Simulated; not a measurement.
# CuF6O2, BLYP +U: a self-consistent calculation at fixed positions

Program: an electronic-structure code (development build), plane waves with its own PAW datasets. The cell is a known structure type with other elements put in, at an estimated volume. It was generated, and needn't be a real material.

## Input

Lengths are in Å, energies in eV and positions fractional. Keys for the starting density, mixing and convergence are left out.

```yaml
crystal:
  lattice:
    - [4.95263479, 0.0, 0.0]
    - [1.05728759, 4.89264004, 0.0]
    - [0.0300882, 0.9990267, 4.91125329]
  atoms:
    - { symbol: Cu, position: [0.0, 0.0, 0.0], spin: 1.0 }
    - { symbol: F, position: [0.08929, 0.23128, 0.68493] }
    - { symbol: F, position: [0.91071, 0.76872, 0.31507] }
    - { symbol: O, position: [0.5379, 0.57518, 0.55197] }
    - { symbol: O, position: [0.4621, 0.42482, 0.44803] }
    - { symbol: F, position: [0.22848, 0.6859, 0.90448] }
    - { symbol: F, position: [0.77152, 0.3141, 0.09552] }
    - { symbol: F, position: [0.29551, 0.05159, 0.19543] }
    - { symbol: F, position: [0.70449, 0.94841, 0.80457] }
kpoints:
  mp_grid: { grid: [4, 4, 4], shift: [0.5, 0.0, 0.0] }
magnetization:
  spin_polarized: true
scf:
  occupations: { method: fermi_dirac }
  lower_state_search: "off"
hamiltonian:
  pseudopotentials: { kind: paw }
  xc: blyp
  hubbard:
    projectors: all-electron-ortho-atomic
    sites: [{ species: Cu, l: d, u_eff: 3.72 }]
basis:
  ecutwfc: 420
```

## Result

- Free energy: -12619.7295 eV per cell, -1402.1922 eV per atom (its zero depends on the PAW datasets)
- Energy extrapolated to zero smearing: -12619.6194 eV per cell
- Valence electrons: 73
- k-points at the start of the run: 32
- Spin: collinear
- Total spin moment of the cell: about 1.1 μB

Electrons near each atom are the smooth valence density's integral over a sphere (radii in Å: Cu 1.40, F 0.96, O 0.95). The spheres may overlap, only waves up to 11 Å⁻¹ are summed, and the values aren't ionic charges. The spin moments are the program's own, from other spheres that don't overlap.

| Atom | Electrons | Spin moment, μB |
|---|---|---|
| Cu 1 | 19.72 | 0.26 |
| F 2 | 6.53 | -0.01 |
| F 3 | 6.53 | -0.01 |
| O 4 | 6.03 | 0.25 |
| O 5 | 6.03 | 0.25 |
| F 6 | 6.53 | -0.01 |
| F 7 | 6.53 | -0.01 |
| F 8 | 6.53 | -0.04 |
| F 9 | 6.53 | -0.04 |

Eigenvalues of the Hubbard occupation matrices (spin up; spin down):

- Cu 1 3d: 0.75 0.83 0.99 0.99 0.99; 0.66 0.67 0.99 0.99 0.99

Long-wave Fourier components of the smooth valence density, as its integral over the cell times exp(-iG·r), in electrons:

| h k l | d, Å | Re | Im |
|---|---|---|---|
| 0 0 1 | 4.911 | 16.8 | 0.00 |
| 1 0 0 | 4.838 | 15.7 | 0.00 |
| 0 1 0 | 4.795 | 16.1 | 0.00 |
| 1 1 0 | 3.841 | 20.7 | 0.00 |
| 0 1 1 | 3.834 | 22.3 | 0.00 |
| 1 0 -1 | 3.512 | 18.5 | 0.00 |
| 1 0 1 | 3.385 | 20.1 | 0.00 |
| 1 1 1 | 3.238 | 15.4 | 0.00 |
| 0 1 -1 | 3.133 | 21.0 | 0.00 |
| 1 -1 0 | 3.090 | 19.1 | 0.00 |
| 1 1 -1 | 2.851 | 16.1 | 0.00 |
| 1 -1 -1 | 2.816 | 15.1 | 0.00 |
| 0 0 2 | 2.456 | 8.02 | 0.00 |
| 1 -1 1 | 2.453 | -20.9 | 0.00 |

This state isn't known to be the ground state.
